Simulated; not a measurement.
# O3PbTi, a composed functional: a self-consistent calculation at fixed positions

Program: an electronic-structure code (development build), plane waves with its own PAW datasets. The cell is strained, with displaced atoms. It was generated, and needn't be a real material.

## Input

Lengths are in Å, energies in eV and positions fractional. Keys for the starting density, mixing and convergence are left out.

```yaml
crystal:
  lattice:
    - [4.09818353, 0.09188608, 0.02884441]
    - [0.09188608, 4.01904112, -0.0850266]
    - [0.03055044, -0.09005558, 4.15999684]
  atoms:
    - { symbol: O, position: [0.5014579, 0.98908867, 0.60347448], spin: 0.0 }
    - { symbol: O, position: [0.98402704, 0.492824, 0.6069974], spin: 0.0 }
    - { symbol: O, position: [0.50874652, 0.50739275, 0.13876492], spin: 0.0 }
    - { symbol: Pb, position: [0.99923501, 0.0005408, 0.00072484], spin: 0.0 }
    - { symbol: Ti, position: [0.48423592, 0.49449211, 0.52553956], spin: 1.0 }
kpoints:
  mp_grid: { grid: [3, 3, 3], shift: [0, 0, 0] }
magnetization:
  spin_polarized: true
scf:
  occupations: { method: cold, width: 0.0489 }
hamiltonian:
  pseudopotentials: { kind: paw }
  xc: { preset: r2scan0, exx: 0.138 }
basis:
  ecutwfc: 500
```

## Result

The hybrid ran on the mesh above. Its free energy and density were then corrected to a 5×5×4 mesh, by adding the change that an r2SCAN run showed between the two meshes.

- Free energy: -16132.2244 eV per cell, -3226.4449 eV per atom (its zero depends on the PAW datasets)
- Valence electrons: 44
- k-points at the start of the run: 14
- Spin: collinear, with every site's spin moment under 0.01 μB

Electrons near each atom are the smooth valence density's integral over a sphere (radii in Å: O 0.95, Pb 1.40, Ti 1.40). The spheres may overlap, only waves up to 11 Å⁻¹ are summed, and the values aren't ionic charges.

| Atom | Electrons |
|---|---|
| O 1 | 5.70 |
| O 2 | 5.69 |
| O 3 | 5.85 |
| Pb 4 | 11.73 |
| Ti 5 | 12.18 |

Long-wave Fourier components of the smooth valence density, as the integral over the cell of the density times exp(-iG·r), in electrons:

| h k l | d, Å | Re | Im |
|---|---|---|---|
| 0 0 1 | 4.157 | -4.00 | 3.76 |
| 1 0 0 | 4.095 | -4.30 | 0.05 |
| 0 1 0 | 4.013 | -4.32 | 0.04 |
| 0 1 -1 | 2.952 | 11.2 | -1.95 |
| 1 0 1 | 2.940 | 11.4 | 2.82 |
| 1 1 0 | 2.934 | 9.71 | -0.44 |
| 1 0 -1 | 2.894 | 11.2 | -1.83 |
| 0 1 1 | 2.827 | 11.0 | 2.37 |
| 1 -1 0 | 2.803 | 9.34 | 0.56 |
| 1 1 -1 | 2.420 | 8.40 | 6.36 |
| 1 1 1 | 2.374 | 8.31 | -7.02 |
| 1 -1 1 | 2.369 | 8.08 | -7.05 |
| 1 -1 -1 | 2.281 | 7.91 | 5.95 |
| 0 0 2 | 2.078 | 10.3 | -11.0 |

This state isn't known to be the ground state. A hybrid can settle in a wrong state on a partly filled d or f shell, so these values are doubtful.
